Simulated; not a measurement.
# SNa2, a composed functional: a self-consistent calculation at fixed positions

Program: an electronic-structure code (development build), plane waves with its own PAW datasets. The cell is a known structure type with other elements put in, at an estimated volume. It was generated, and needn't be a real material.

## Input

Lengths are in Å, energies in eV and positions fractional. Keys for the starting density, mixing and convergence are left out.

```yaml
crystal:
  lattice:
    - [0.0, 3.214939, 3.214939]
    - [3.214939, 0.0, 3.214939]
    - [3.214939, 3.214939, 0.0]
  atoms:
    - { symbol: S, position: [0.0, 0.0, 0.0] }
    - { symbol: Na, position: [0.25, 0.25, 0.25] }
    - { symbol: Na, position: [0.75, 0.75, 0.75] }
kpoints:
  mp_grid: { grid: [3, 3, 3], shift: [0, 0, 0] }
magnetization:
  spin_polarized: false
scf:
  occupations: { method: fermi_dirac, width: 0.0896 }
hamiltonian:
  pseudopotentials: { kind: paw }
  xc:
    exchange: pbe
    correlation: pbe
    exx: [{ coeff: 0.363, omega: 0.663 }, { coeff: 0.034 }]
basis:
  ecutwfc: 420
```

## Result

The hybrid ran on the mesh above. Its free energy and density were then corrected to a 5×5×5 mesh, by adding the change that a PBE run showed between the two meshes.

- Free energy: -3879.0681 eV per cell, -1293.0227 eV per atom (its zero depends on the PAW datasets)
- Valence electrons: 24
- k-points at the start of the run: 4
- Spin: not polarised

Electrons near each atom are the smooth valence density's integral over a sphere (radii in Å: S 1.32, Na 1.40). The spheres may overlap, only waves up to 11 Å⁻¹ are summed, and the values aren't ionic charges.

| Atom | Electrons |
|---|---|
| S 1 | 5.36 |
| Na 2 | 8.35 |
| Na 3 | 8.35 |

Long-wave Fourier components of the smooth valence density, as its integral over the cell times exp(-iG·r), in electrons:

| h k l | d, Å | Re | Im |
|---|---|---|---|
| 0 0 1 | 3.712 | 3.75 | 0.00 |
| 0 1 0 | 3.712 | 3.75 | 0.00 |
| 1 0 0 | 3.712 | 3.75 | 0.00 |
| 1 1 1 | 3.712 | 3.75 | 0.00 |
| 0 1 1 | 3.215 | -10.7 | 0.00 |
| 1 0 1 | 3.215 | -10.7 | 0.00 |
| 1 1 0 | 3.215 | -10.7 | 0.00 |
| 0 1 -1 | 2.273 | 12.9 | 0.00 |
| 1 0 -1 | 2.273 | 12.9 | 0.00 |
| 1 1 2 | 2.273 | 12.9 | 0.00 |
| 1 2 1 | 2.273 | 12.9 | 0.00 |
| 1 -1 0 | 2.273 | 12.9 | 0.00 |
| 2 1 1 | 2.273 | 12.9 | 0.00 |
| 0 1 2 | 1.939 | 0.58 | 0.00 |

This state isn't known to be the ground state.
